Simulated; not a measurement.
# Ba4Te4, a composed functional: a self-consistent calculation at fixed positions

Program: an electronic-structure code (development build), plane waves with its own PAW datasets. The cell is strained, with displaced atoms. It was generated, and needn't be a real material.

## Input

Lengths are in Å, energies in eV and positions fractional. Keys for the starting density, mixing and convergence are left out.

```yaml
crystal:
  lattice:
    - [-3.494331, 3.480546, 6.972994]
    - [3.486126, -3.496863, 6.977049]
    - [3.49165, 3.490126, -0.00613]
  atoms:
    - { symbol: Ba, position: [0.004403, 0.021941, 0.050438] }
    - { symbol: Ba, position: [0.022597, 0.479258, 0.490123] }
    - { symbol: Ba, position: [0.521317, 0.913124, 0.467374] }
    - { symbol: Ba, position: [0.511809, 0.494555, 0.989767] }
    - { symbol: Te, position: [0.244091, 0.218273, 0.941848] }
    - { symbol: Te, position: [0.192905, 0.754709, 0.560317] }
    - { symbol: Te, position: [0.773843, 0.247729, 0.508671] }
    - { symbol: Te, position: [0.751787, 0.739208, 0.058981] }
kpoints:
  mp_grid: { grid: [1, 1, 2], shift: [0, 0, 0] }
magnetization:
  spin_polarized: false
scf:
  occupations: { method: gaussian, width: 0.0774 }
hamiltonian:
  pseudopotentials: { kind: paw }
  xc:
    exchange: pbe
    correlation: pbe
    exx: [{ coeff: 0.164, omega: 0.755 }, { coeff: 0.074 }]
basis:
  ecutwfc: 420
```

## Result

The hybrid ran on the mesh above. Its free energy and density were then corrected to a 3×3×4 mesh, by adding the change that a PBE run showed between the two meshes.

- Free energy: -51752.2991 eV per cell, -6469.0374 eV per atom (its zero depends on the PAW datasets)
- Valence electrons: 104
- k-points at the start of the run: 2
- Spin: not polarised

Electrons near each atom are the smooth valence density's integral over a sphere (radii in Å: Ba 1.40, Te 1.40). The spheres may overlap, only waves up to 11 Å⁻¹ are summed, and the values aren't ionic charges.

| Atom | Electrons |
|---|---|
| Ba 1 | 7.40 |
| Ba 2 | 7.38 |
| Ba 3 | 7.39 |
| Ba 4 | 7.32 |
| Te 5 | 14.21 |
| Te 6 | 14.22 |
| Te 7 | 14.22 |
| Te 8 | 14.29 |

Long-wave Fourier components of the smooth valence density, as its integral over the cell times exp(-iG·r), in electrons:

| h k l | d, Å | Re | Im |
|---|---|---|---|
| 0 1 0 | 8.060 | 1.42 | 1.98 |
| 1 0 0 | 8.054 | 8.24 | 1.07 |
| 1 1 0 | 6.975 | 0.04 | -6.14 |
| 0 0 1 | 4.937 | -0.99 | 2.24 |
| 1 -1 0 | 4.935 | 2.45 | -0.28 |
| 1 0 -1 | 4.212 | -17.9 | -1.57 |
| 0 1 -1 | 4.212 | -3.56 | -0.58 |
| 0 1 1 | 4.208 | 6.68 | -3.30 |
| 1 2 0 | 4.208 | -6.56 | -6.92 |
| 1 0 1 | 4.206 | 6.78 | -0.62 |
| 2 1 0 | 4.205 | 8.22 | 3.69 |
| 1 1 -1 | 4.034 | -22.4 | -9.17 |
| 0 2 0 | 4.030 | -28.4 | -0.88 |
| 2 0 0 | 4.027 | -23.3 | -8.81 |

This state isn't known to be the ground state.
